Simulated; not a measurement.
# Ba2Mo2O8, PBE: a self-consistent calculation at fixed positions

Program: an electronic-structure code (development build), plane waves with its own PAW datasets. The cell is strained, with displaced atoms. It was generated, and needn't be a real material.

## Input

Lengths are in Å, energies in eV and positions fractional. Keys for the starting density, mixing and convergence are left out.

```yaml
crystal:
  lattice:
    - [0.02994, 5.682853, -1.5e-05]
    - [5.687137, 0.02994, -0.022835]
    - [2.884767, 2.856414, -6.44936]
  atoms:
    - { symbol: Ba, position: [0.869256, 0.626102, 0.74622] }
    - { symbol: Ba, position: [0.136526, 0.376259, 0.248621] }
    - { symbol: Mo, position: [0.388132, 0.121305, 0.744137] }
    - { symbol: Mo, position: [0.624726, 0.868532, 0.252923] }
    - { symbol: O, position: [0.19013, 0.27485, 0.905581] }
    - { symbol: O, position: [0.784874, 0.92998, 0.394436] }
    - { symbol: O, position: [0.406918, 0.823705, 0.915671] }
    - { symbol: O, position: [0.319131, 0.696812, 0.396679] }
    - { symbol: O, position: [0.81856, 0.719625, 0.102203] }
    - { symbol: O, position: [0.214426, 0.095936, 0.603244] }
    - { symbol: O, position: [0.595188, 0.183, 0.094612] }
    - { symbol: O, position: [0.679406, 0.309933, 0.591372] }
kpoints:
  mp_grid: { grid: [4, 4, 3], shift: [0.0, 0.0, 0.5] }
magnetization:
  spin_polarized: false
scf:
  occupations: { method: methfessel_paxton, width: 0.0839 }
  lower_state_search: "off"
hamiltonian:
  pseudopotentials: { kind: paw }
  xc: pbe
basis:
  ecutwfc: 420
```

## Result

- Free energy: -26361.2401 eV per cell, -2196.7700 eV per atom (its zero depends on the PAW datasets)
- Energy extrapolated to zero smearing: -26361.2401 eV per cell
- Valence electrons: 96
- k-points at the start of the run: 26
- Spin: not polarised

Electrons near each atom are the smooth valence density's integral over a sphere (radii in Å: Ba 1.40, Mo 1.40, O 0.95). The spheres may overlap, only waves up to 11 Å⁻¹ are summed, and the values aren't ionic charges.

| Atom | Electrons |
|---|---|
| Ba 1 | 7.32 |
| Ba 2 | 7.34 |
| Mo 3 | 14.74 |
| Mo 4 | 14.65 |
| O 5 | 5.68 |
| O 6 | 5.74 |
| O 7 | 5.78 |
| O 8 | 5.79 |
| O 9 | 5.76 |
| O 10 | 5.76 |
| O 11 | 5.73 |
| O 12 | 5.82 |

Long-wave Fourier components of the smooth valence density, as its integral over the cell times exp(-iG·r), in electrons:

| h k l | d, Å | Re | Im |
|---|---|---|---|
| 0 0 1 | 6.438 | -0.13 | -1.00 |
| 0 1 1 | 5.218 | 14.2 | 1.00 |
| 1 0 0 | 5.199 | -14.3 | 0.37 |
| 1 0 1 | 5.199 | 13.1 | -0.81 |
| 0 1 0 | 5.186 | 14.5 | -0.35 |
| 1 1 1 | 4.041 | -0.37 | -0.99 |
| 1 -1 0 | 3.999 | -0.53 | -0.07 |
| 0 1 2 | 3.439 | -16.2 | -0.57 |
| 1 1 2 | 3.431 | 28.0 | 0.28 |
| 1 0 -1 | 3.425 | -15.6 | -0.15 |
| 1 0 2 | 3.425 | 15.5 | -0.77 |
| 1 1 0 | 3.414 | -26.5 | 0.50 |
| 0 1 -1 | 3.413 | -17.0 | 0.36 |
| 1 -1 -1 | 3.405 | -27.8 | 0.41 |

This state isn't known to be the ground state.
